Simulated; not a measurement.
# CdClO2Bi2, HSE06: a self-consistent calculation at fixed positions

Program: an electronic-structure code (development build), plane waves with its own PAW datasets. The system is an isolated atom, molecule or cluster in a periodic box.

## Input

Lengths are in Å, energies in eV and positions fractional. Keys for the starting density, mixing and convergence are left out.

```yaml
crystal:
  lattice:
    - [15.089898, 0.0, 0.0]
    - [0.0, 15.089898, 0.0]
    - [0.0, 0.0, 15.089898]
  atoms:
    - { symbol: Cd, position: [0.5, 0.5, 0.5] }
    - { symbol: Cl, position: [0.576545104, 0.5, 0.351761073] }
    - { symbol: O, position: [0.510761273, 0.361186785, 0.560004315] }
    - { symbol: O, position: [0.370236632, 0.5, 0.570356751] }
    - { symbol: Bi, position: [0.25003318, 0.5, 0.489567929] }
    - { symbol: Bi, position: [0.630964725, 0.361186785, 0.640793137] }
kpoints:
  mp_grid: { grid: [1, 1, 1], shift: [0, 0, 0] }
magnetization:
  spin_polarized: true
scf:
  occupations: { method: fermi_dirac }
hamiltonian:
  pseudopotentials: { kind: paw }
  xc: hse06
basis:
  ecutwfc: 420
```

## Result

- Free energy: -35266.3215 eV per cell, -5877.7203 eV per atom (its zero depends on the PAW datasets)
- Valence electrons: 69
- k-points at the start of the run: 1
- Spin: collinear
- Total spin moment of the cell: about 3.0 μB

Electrons near each atom are the smooth valence density's integral over a sphere (radii in Å: Cd 1.40, Cl 1.28, O 0.95, Bi 1.40). The spheres may overlap, only waves up to 11 Å⁻¹ are summed, and the values aren't ionic charges. The spin moments are the program's own, from other spheres that don't overlap.

| Atom | Electrons | Spin moment, μB |
|---|---|---|
| Cd 1 | 18.54 | 0.00 |
| Cl 2 | 6.15 | -0.01 |
| O 3 | 5.45 | 0.08 |
| O 4 | 5.48 | 0.06 |
| Bi 5 | 12.65 | 0.17 |
| Bi 6 | 12.65 | 0.15 |

Long-wave Fourier components of the smooth valence density, as its integral over the cell times exp(-iG·r), in electrons:

| h k l | d, Å | Re | Im |
|---|---|---|---|
| 0 0 1 | 15.090 | -58.2 | 9.30 |
| 0 1 0 | 15.090 | -60.1 | -15.7 |
| 1 0 0 | 15.090 | -45.8 | -4.68 |
| 0 1 1 | 10.670 | 61.7 | 6.64 |
| 0 1 -1 | 10.670 | 41.8 | 15.6 |
| 1 0 1 | 10.670 | 33.8 | 2.77 |
| 1 0 -1 | 10.670 | 42.4 | 15.5 |
| 1 1 0 | 10.670 | 47.3 | 20.3 |
| 1 -1 0 | 10.670 | 31.2 | -3.59 |
| 1 1 1 | 8.712 | -44.0 | -11.2 |
| 1 1 -1 | 8.712 | -32.6 | -28.9 |
| 1 -1 1 | 8.712 | -19.6 | -5.47 |
| 1 -1 -1 | 8.712 | -36.8 | 0.51 |
| 0 0 2 | 7.545 | 34.8 | -13.6 |

This state isn't known to be the ground state.
